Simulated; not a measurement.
# Co2B6V2, PBE: a self-consistent calculation at fixed positions

Program: an electronic-structure code (development build), plane waves with its own PAW datasets. The cell matches entry 1510897 of the Crystallography Open Database, at 1.026 times its volume per atom.

## Input

Lengths are in Å, energies in eV and positions fractional. Keys for the starting density, mixing and convergence are left out.

```yaml
crystal:
  lattice:
    - [3.065864, 0.0, 0.0]
    - [1.532932, -8.849658, 0.0]
    - [0.0, 0.0, -3.005354]
  atoms:
    - { symbol: Co, position: [0.205, 0.59, 0.75] }
    - { symbol: Co, position: [0.795, 0.41, 0.25] }
    - { symbol: B, position: [0.653, 0.694, 0.75] }
    - { symbol: B, position: [0.347, 0.306, 0.25] }
    - { symbol: V, position: [0.928, 0.144, 0.75] }
    - { symbol: V, position: [0.072, 0.856, 0.25] }
    - { symbol: B, position: [0.326, 0.348, 0.75] }
    - { symbol: B, position: [0.674, 0.652, 0.25] }
    - { symbol: B, position: [0.525, 0.95, 0.75] }
    - { symbol: B, position: [0.475, 0.05, 0.25] }
kpoints:
  mp_grid: { grid: [6, 2, 6], shift: [0.0, 0.5, 0.5] }
magnetization:
  spin_polarized: false
scf:
  occupations: { method: fermi_dirac }
  lower_state_search: "off"
hamiltonian:
  pseudopotentials: { kind: paw }
  xc: pbe
basis:
  ecutwfc: 420
```

## Result

- Free energy: -17014.8693 eV per cell, -1701.4869 eV per atom (its zero depends on the PAW datasets)
- Energy extrapolated to zero smearing: -17014.7852 eV per cell
- Valence electrons: 78
- k-points at the start of the run: 18
- Spin: not polarised

Electrons near each atom are the smooth valence density's integral over a sphere (radii in Å: Co 1.39, B 1.15, V 1.40). The spheres may overlap, only waves up to 11 Å⁻¹ are summed, and the values aren't ionic charges.

| Atom | Electrons |
|---|---|
| Co 1 | 17.87 |
| Co 2 | 17.87 |
| B 3 | 4.15 |
| B 4 | 4.15 |
| V 5 | 12.57 |
| V 6 | 12.57 |
| B 7 | 3.66 |
| B 8 | 3.66 |
| B 9 | 3.30 |
| B 10 | 3.30 |

Long-wave Fourier components of the smooth valence density, as its integral over the cell times exp(-iG·r), in electrons:

| h k l | d, Å | Re | Im |
|---|---|---|---|
| 0 1 0 | 8.850 | -12.3 | 0.00 |
| 0 2 0 | 4.425 | 6.35 | 0.00 |
| 1 0 0 | 3.021 | 16.4 | 0.00 |
| 1 1 0 | 3.021 | 16.4 | 0.00 |
| 0 3 0 | 2.950 | -4.92 | 0.00 |
| 0 1 1 | 2.846 | -1.74 | 0.00 |
| 0 1 -1 | 2.846 | 1.74 | 0.00 |
| 1 2 0 | 2.720 | -12.0 | 0.00 |
| 1 -1 0 | 2.720 | -12.0 | 0.00 |
| 0 2 1 | 2.486 | 32.6 | 0.00 |
| 0 2 -1 | 2.486 | -32.6 | 0.00 |
| 1 3 0 | 2.317 | 10.2 | 0.00 |
| 1 -2 0 | 2.317 | 10.2 | 0.00 |
| 0 4 0 | 2.212 | -25.2 | 0.00 |

This state isn't known to be the ground state.
